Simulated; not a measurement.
# BaTiO3, a composed functional: a self-consistent calculation at fixed positions

Program: an electronic-structure code (development build), plane waves with its own PAW datasets. The cell matches entry 9016624 of the Crystallography Open Database, at 0.963 times its volume per atom.

## Input

Lengths are in Å, energies in eV and positions fractional. Keys for the starting density, mixing and convergence are left out.

```yaml
crystal:
  lattice:
    - [3.95434132, 0.0, 0.0]
    - [0.0113173, 3.95432157, 0.0]
    - [0.0113173, 0.01128768, 3.9543117]
  atoms:
    - { symbol: Ba, position: [0.0, 0.0, 0.0], spin: 0.0 }
    - { symbol: Ti, position: [0.4893, 0.4893, 0.4893], spin: 1.0 }
    - { symbol: O, position: [0.5113, 0.5113, 0.02], spin: 0.0 }
    - { symbol: O, position: [0.02, 0.5113, 0.5113], spin: 0.0 }
    - { symbol: O, position: [0.5113, 0.02, 0.5113], spin: 0.0 }
kpoints:
  mp_grid: { grid: [3, 3, 3], shift: [0, 0, 0] }
magnetization:
  spin_polarized: true
scf:
  occupations: { method: gaussian, width: 0.0178 }
hamiltonian:
  pseudopotentials: { kind: paw }
  xc: { exchange: pbesol, correlation: pbesol, exx: { coeff: 0.158 } }
basis:
  ecutwfc: 420
```

## Result

The hybrid ran on the mesh above. Its free energy and density were then corrected to a 5×5×5 mesh, by adding the change that a PBEsol run showed between the two meshes.

- Free energy: -10053.3488 eV per cell, -2010.6698 eV per atom (its zero depends on the PAW datasets)
- Valence electrons: 40
- k-points at the start of the run: 6
- Spin: collinear, with every site's spin moment under 0.01 μB

Electrons near each atom are the smooth valence density's integral over a sphere (radii in Å: Ba 1.40, Ti 1.40, O 0.95). The spheres may overlap, only waves up to 11 Å⁻¹ are summed, and the values aren't ionic charges.

| Atom | Electrons |
|---|---|
| Ba 1 | 7.46 |
| Ti 2 | 12.09 |
| O 3 | 5.75 |
| O 4 | 5.75 |
| O 5 | 5.75 |

Long-wave Fourier components of the smooth valence density, as its integral over the cell times exp(-iG·r), in electrons:

| h k l | d, Å | Re | Im |
|---|---|---|---|
| 0 1 0 | 3.954 | -8.49 | -0.51 |
| 0 0 1 | 3.954 | -8.49 | -0.51 |
| 1 0 0 | 3.954 | -8.49 | -0.51 |
| 0 1 1 | 2.800 | 5.47 | 2.03 |
| 1 1 0 | 2.800 | 5.47 | 2.03 |
| 1 0 1 | 2.800 | 5.47 | 2.03 |
| 0 1 -1 | 2.792 | 5.39 | 0.00 |
| 1 0 -1 | 2.792 | 5.39 | 0.00 |
| 1 -1 0 | 2.792 | 5.39 | 0.00 |
| 1 1 1 | 2.290 | 6.68 | -4.04 |
| 1 1 -1 | 2.281 | 6.87 | -1.35 |
| 1 -1 1 | 2.281 | 6.87 | -1.35 |
| 1 -1 -1 | 2.281 | 6.87 | 1.35 |
| 0 2 0 | 1.977 | 14.3 | -0.99 |

This state isn't known to be the ground state.
